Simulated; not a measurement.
# Li4Fe2Si2F8, a composed functional +U: a self-consistent calculation at fixed positions

Program: an electronic-structure code (development build), plane waves with its own PAW datasets. The cell is a slab in vacuum. It was generated, and needn't be a real material.

## Input

Lengths are in Å, energies in eV and positions fractional. Keys for the starting density, mixing and convergence are left out.

```yaml
crystal:
  lattice:
    - [6.547612, 0.0, 0.0]
    - [0.108696, 5.723166, 0.0]
    - [0.0, 0.0, 12.894741]
  atoms:
    - { symbol: Li, position: [0.287228, 0.341312, 0.223133] }
    - { symbol: Li, position: [0.241001, 0.678859, 0.03737] }
    - { symbol: Li, position: [0.790506, 0.334364, 0.222743] }
    - { symbol: Li, position: [0.740079, 0.672493, 0.019454] }
    - { symbol: Fe, position: [0.52372, 0.854223, 0.224568], spin: 4.0 }
    - { symbol: Fe, position: [0.00046, 0.164841, 0.018518], spin: -4.0 }
    - { symbol: Si, position: [0.031512, 0.865082, 0.227294] }
    - { symbol: Si, position: [0.495876, 0.189831, 0.023949] }
    - { symbol: F, position: [0.273023, 0.690026, 0.184934] }
    - { symbol: F, position: [0.313787, 0.342276, 0.388145] }
    - { symbol: F, position: [0.805847, 0.710629, 0.16657] }
    - { symbol: F, position: [0.748751, 0.349408, 0.390036] }
    - { symbol: F, position: [0.041405, 0.139345, 0.192749] }
    - { symbol: F, position: [0.525408, 0.920249, 0.401249] }
    - { symbol: F, position: [0.518249, 0.191064, 0.151964] }
    - { symbol: F, position: [0.044936, 0.858491, 0.363446] }
kpoints:
  mp_grid: { grid: [3, 3, 1], shift: [0.5, 0.0, 0.0] }
magnetization:
  spin_polarized: true
scf:
  occupations: { method: fermi_dirac }
hamiltonian:
  pseudopotentials: { kind: paw }
  xc:
    exchange: { pbe: { weight: 1.0, kappa: 0.921, mu: 0.2033 } }
    correlation: pbesol
  hubbard:
    projectors: all-electron-ortho-atomic
    sites: [{ species: Fe, l: d, u_eff: 3.12 }]
basis:
  ecutwfc: 420
```

## Result

- Free energy: -17514.2992 eV per cell, -1094.6437 eV per atom (its zero depends on the PAW datasets)
- Energy extrapolated to zero smearing: -17514.1947 eV per cell
- Valence electrons: 108
- k-points at the start of the run: 5
- Spin: collinear
- Total spin moment of the cell: about 1.7 μB

Electrons near each atom are the smooth valence density's integral over a sphere (radii in Å: Li 1.40, Fe 1.40, Si 1.40, F 0.96). The spheres may overlap, only waves up to 11 Å⁻¹ are summed, and the values aren't ionic charges. The spin moments are the program's own, from other spheres that don't overlap.

| Atom | Electrons | Spin moment, μB |
|---|---|---|
| Li 1 | 3.02 | 0.00 |
| Li 2 | 2.68 | 0.00 |
| Li 3 | 2.71 | 0.00 |
| Li 4 | 2.58 | 0.00 |
| Fe 5 | 15.05 | 3.14 |
| Fe 6 | 14.95 | -2.77 |
| Si 7 | 4.94 | 0.00 |
| Si 8 | 3.80 | 0.02 |
| F 9 | 6.76 | 0.02 |
| F 10 | 6.49 | 0.35 |
| F 11 | 6.73 | 0.01 |
| F 12 | 6.48 | 0.33 |
| F 13 | 6.82 | -0.01 |
| F 14 | 6.49 | 0.24 |
| F 15 | 6.84 | 0.03 |
| F 16 | 6.63 | 0.00 |

Long-wave Fourier components of the smooth valence density, as its integral over the cell times exp(-iG·r), in electrons:

| h k l | d, Å | Re | Im |
|---|---|---|---|
| 0 0 1 | 12.895 | 19.9 | -70.4 |
| 1 0 0 | 6.546 | -1.85 | -0.08 |
| 0 0 2 | 6.447 | -10.0 | -7.92 |
| 1 0 1 | 5.837 | 11.3 | 9.45 |
| 1 0 -1 | 5.837 | 12.9 | -8.68 |
| 0 1 0 | 5.723 | 18.9 | -3.02 |
| 0 1 1 | 5.231 | 14.6 | -18.1 |
| 0 1 -1 | 5.231 | -1.17 | 5.70 |
| 1 0 2 | 4.594 | 15.8 | 0.82 |
| 1 0 -2 | 4.594 | 14.8 | 2.58 |
| 1 1 0 | 4.350 | -0.18 | -12.2 |
| 0 0 3 | 4.298 | -0.69 | -8.21 |
| 0 1 2 | 4.280 | 1.77 | -23.3 |
| 0 1 -2 | 4.280 | -6.76 | -17.3 |

This state isn't known to be the ground state.
